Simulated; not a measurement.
# Br3MnBe2, PBE0: a self-consistent calculation at fixed positions

Program: an electronic-structure code (development build), plane waves with its own PAW datasets. The cell is a crystal's, with a point defect. It was generated, and needn't be a real material.

## Input

Lengths are in Å, energies in eV and positions fractional. Keys for the starting density, mixing and convergence are left out.

```yaml
crystal:
  lattice:
    - [-0.001986, -0.016654, 5.516854]
    - [5.398423, 0.064378, -0.001995]
    - [2.760345, 5.096882, -2.775056]
  atoms:
    - { symbol: Br, position: [0.116801, 0.102337, 0.227078], spin: 0.0 }
    - { symbol: Br, position: [0.884678, 0.919968, 0.761044], spin: 0.0 }
    - { symbol: Mn, position: [0.377188, 0.341925, 0.755493], spin: 4.5 }
    - { symbol: Br, position: [0.614379, 0.672863, 0.22922], spin: 0.0 }
    - { symbol: Be, position: [0.246896, 0.998386, 0.986534], spin: 0.0 }
    - { symbol: Be, position: [0.748419, 0.995209, 0.996491], spin: 0.0 }
kpoints:
  mp_grid: { grid: [4, 4, 4], shift: [0, 0, 0] }
magnetization:
  spin_polarized: true
scf:
  occupations: { method: fermi_dirac }
hamiltonian:
  pseudopotentials: { kind: paw }
  xc: pbe0
basis:
  ecutwfc: 420
```

## Result

- Free energy: -12440.1908 eV per cell, -2073.3651 eV per atom (its zero depends on the PAW datasets)
- Energy extrapolated to zero smearing: -12440.1908 eV per cell
- Valence electrons: 40
- k-points at the start of the run: 36
- Spin: collinear
- Total spin moment of the cell: about 4.0 μB

Electrons near each atom are the smooth valence density's integral over a sphere (radii in Å: Br 1.40, Mn 1.40, Be 1.31). The spheres may overlap, only waves up to 11 Å⁻¹ are summed, and the values aren't ionic charges. The spin moments are the program's own, from other spheres that don't overlap.

| Atom | Electrons | Spin moment, μB |
|---|---|---|
| Br 1 | 6.18 | 0.00 |
| Br 2 | 6.25 | 0.00 |
| Mn 3 | 14.09 | 3.62 |
| Br 4 | 6.23 | 0.01 |
| Be 5 | 2.47 | -0.09 |
| Be 6 | 2.40 | -0.09 |

Long-wave Fourier components of the smooth valence density, as its integral over the cell times exp(-iG·r), in electrons:

| h k l | d, Å | Re | Im |
|---|---|---|---|
| 0 0 1 | 5.055 | 4.88 | 8.03 |
| 1 0 -1 | 4.855 | -5.66 | 5.14 |
| 1 0 0 | 4.830 | -5.49 | -5.56 |
| 0 1 1 | 4.809 | 12.4 | -4.15 |
| 0 1 0 | 4.715 | 1.55 | -7.00 |
| 1 -1 -1 | 3.859 | -1.23 | -7.51 |
| 1 1 0 | 3.857 | -1.23 | 7.38 |
| 1 -1 -2 | 3.099 | -19.4 | 1.37 |
| 1 1 1 | 3.085 | -19.2 | -1.19 |
| 1 1 -1 | 3.048 | 18.5 | 0.93 |
| 1 -1 0 | 3.037 | 18.6 | -1.13 |
| 0 1 2 | 2.890 | 4.02 | 6.52 |
| 1 0 -2 | 2.884 | 4.99 | 5.75 |
| 1 0 1 | 2.868 | 5.16 | -5.55 |

This state isn't known to be the ground state.
